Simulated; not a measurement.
# Al4As3, a composed functional: a self-consistent calculation at fixed positions

Program: an electronic-structure code (development build), plane waves with its own PAW datasets. The cell is a known structure type with other elements put in, at an estimated volume. It was generated, and needn't be a real material.

## Input

Lengths are in Å, energies in eV and positions fractional. Keys for the starting density, mixing and convergence are left out.

```yaml
crystal:
  lattice:
    - [0.0, -1.962112, 3.3108]
    - [0.752126, -1.812223, -3.3108]
    - [9.846211, 0.0, 0.0]
  atoms:
    - { symbol: Al, position: [0.295, 0.59, 0.115] }
    - { symbol: As, position: [0.219, 0.438, 0.343] }
    - { symbol: Al, position: [0.871, 0.742, 0.387] }
    - { symbol: Al, position: [0.704, 0.408, 0.888] }
    - { symbol: As, position: [0.783, 0.566, 0.651] }
    - { symbol: As, position: [0.0, 0.0, 0.0] }
    - { symbol: Al, position: [0.131, 0.262, 0.607] }
kpoints:
  mp_grid: { grid: [4, 4, 1], shift: [0, 0, 0] }
magnetization:
  spin_polarized: false
scf:
  occupations: { method: fermi_dirac }
hamiltonian:
  pseudopotentials: { kind: paw }
  xc: { exchange: pbesol, correlation: pbesol, exx: { coeff: 0.236 } }
basis:
  ecutwfc: 420
```

## Result

The hybrid ran on the mesh above. Its free energy and density were then corrected to a 5×6×2 mesh, by adding the change that a PBEsol run showed between the two meshes.

- Free energy: -16588.9317 eV per cell, -2369.8474 eV per atom (its zero depends on the PAW datasets)
- Valence electrons: 57
- k-points at the start of the run: 7
- Spin: not polarised

Electrons near each atom are the smooth valence density's integral over a sphere (radii in Å: Al 1.40, As 1.40). The spheres may overlap, only waves up to 11 Å⁻¹ are summed, and the values aren't ionic charges.

| Atom | Electrons |
|---|---|
| Al 1 | 2.47 |
| As 2 | 14.83 |
| Al 3 | 2.67 |
| Al 4 | 2.39 |
| As 5 | 14.78 |
| As 6 | 14.50 |
| Al 7 | 2.66 |

Long-wave Fourier components of the smooth valence density, as its integral over the cell times exp(-iG·r), in electrons:

| h k l | d, Å | Re | Im |
|---|---|---|---|
| 0 0 1 | 9.592 | -1.99 | -0.42 |
| 0 0 2 | 4.796 | 4.70 | -0.33 |
| 1 0 0 | 3.311 | 15.6 | -0.03 |
| 1 -1 0 | 3.311 | 15.6 | 0.03 |
| 0 1 1 | 3.311 | 15.5 | 0.04 |
| 1 0 1 | 3.247 | -10.2 | -0.24 |
| 1 -1 -1 | 3.247 | -10.2 | 0.24 |
| 0 1 0 | 3.247 | -10.2 | 0.24 |
| 0 0 3 | 3.197 | 30.9 | 1.22 |
| 0 1 2 | 3.024 | 23.7 | 0.33 |
| 1 0 -1 | 3.024 | 23.7 | -0.33 |
| 1 -1 1 | 3.024 | 23.7 | 0.33 |
| 1 0 2 | 2.884 | 25.2 | 0.53 |
| 1 -1 -2 | 2.884 | 25.2 | -0.53 |

This state isn't known to be the ground state.
